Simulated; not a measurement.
# LuBi2O4Br, PBE: a self-consistent calculation at fixed positions

Program: an electronic-structure code (development build), plane waves with its own PAW datasets. The cell is strained, with displaced atoms. It was generated, and needn't be a real material.

## Input

Lengths are in Å, energies in eV and positions fractional. Keys for the starting density, mixing and convergence are left out.

```yaml
crystal:
  lattice:
    - [3.940491, 0.01718, 0.197996]
    - [0.01718, 4.022535, 0.008515]
    - [0.470142, 0.02022, 9.195788]
  atoms:
    - { symbol: Lu, position: [0.032387, 0.013499, 0.013965] }
    - { symbol: Bi, position: [0.491765, 0.525267, 0.733554] }
    - { symbol: Bi, position: [0.500464, 0.509391, 0.296152] }
    - { symbol: O, position: [0.505454, 0.009774, 0.88333] }
    - { symbol: O, position: [0.994923, 0.573239, 0.877878] }
    - { symbol: O, position: [0.47193, 0.040411, 0.157479] }
    - { symbol: O, position: [0.936486, 0.530962, 0.144576] }
    - { symbol: Br, position: [0.982783, 0.047151, 0.500442] }
kpoints:
  mp_grid: { grid: [5, 5, 2], shift: [0.0, 0.5, 0.5] }
magnetization:
  spin_polarized: false
scf:
  occupations: { method: fermi_dirac }
  lower_state_search: "off"
hamiltonian:
  pseudopotentials: { kind: paw }
  xc: pbe
basis:
  ecutwfc: 420
```

## Result

- Free energy: -44582.3951 eV per cell, -5572.7994 eV per atom (its zero depends on the PAW datasets)
- Energy extrapolated to zero smearing: -44582.3950 eV per cell
- Valence electrons: 86
- k-points at the start of the run: 25
- Spin: not polarised

Electrons near each atom are the smooth valence density's integral over a sphere (radii in Å: Lu 1.40, Bi 1.40, O 0.95, Br 1.40). The spheres may overlap, only waves up to 11 Å⁻¹ are summed, and the values aren't ionic charges.

| Atom | Electrons |
|---|---|
| Lu 1 | 23.02 |
| Bi 2 | 12.55 |
| Bi 3 | 12.66 |
| O 4 | 5.62 |
| O 5 | 5.62 |
| O 6 | 5.61 |
| O 7 | 5.65 |
| Br 8 | 6.07 |

Long-wave Fourier components of the smooth valence density, as its integral over the cell times exp(-iG·r), in electrons:

| h k l | d, Å | Re | Im |
|---|---|---|---|
| 0 0 1 | 9.161 | 27.4 | -3.13 |
| 0 0 2 | 4.580 | 2.79 | 0.65 |
| 0 1 0 | 4.022 | 4.47 | 0.92 |
| 1 0 0 | 3.925 | 3.40 | -2.54 |
| 1 0 1 | 3.748 | 19.3 | -4.61 |
| 0 1 1 | 3.688 | 16.3 | -1.36 |
| 0 1 -1 | 3.678 | 21.7 | 2.32 |
| 1 0 -1 | 3.483 | 17.5 | -1.83 |
| 1 0 2 | 3.142 | 35.5 | -8.65 |
| 0 0 3 | 3.054 | 7.90 | -2.52 |
| 0 1 2 | 3.028 | 31.4 | -8.68 |
| 0 1 -2 | 3.017 | 35.8 | 1.35 |
| 1 0 -2 | 2.842 | 32.3 | 2.61 |
| 1 1 0 | 2.821 | 16.2 | -4.75 |

This state isn't known to be the ground state.
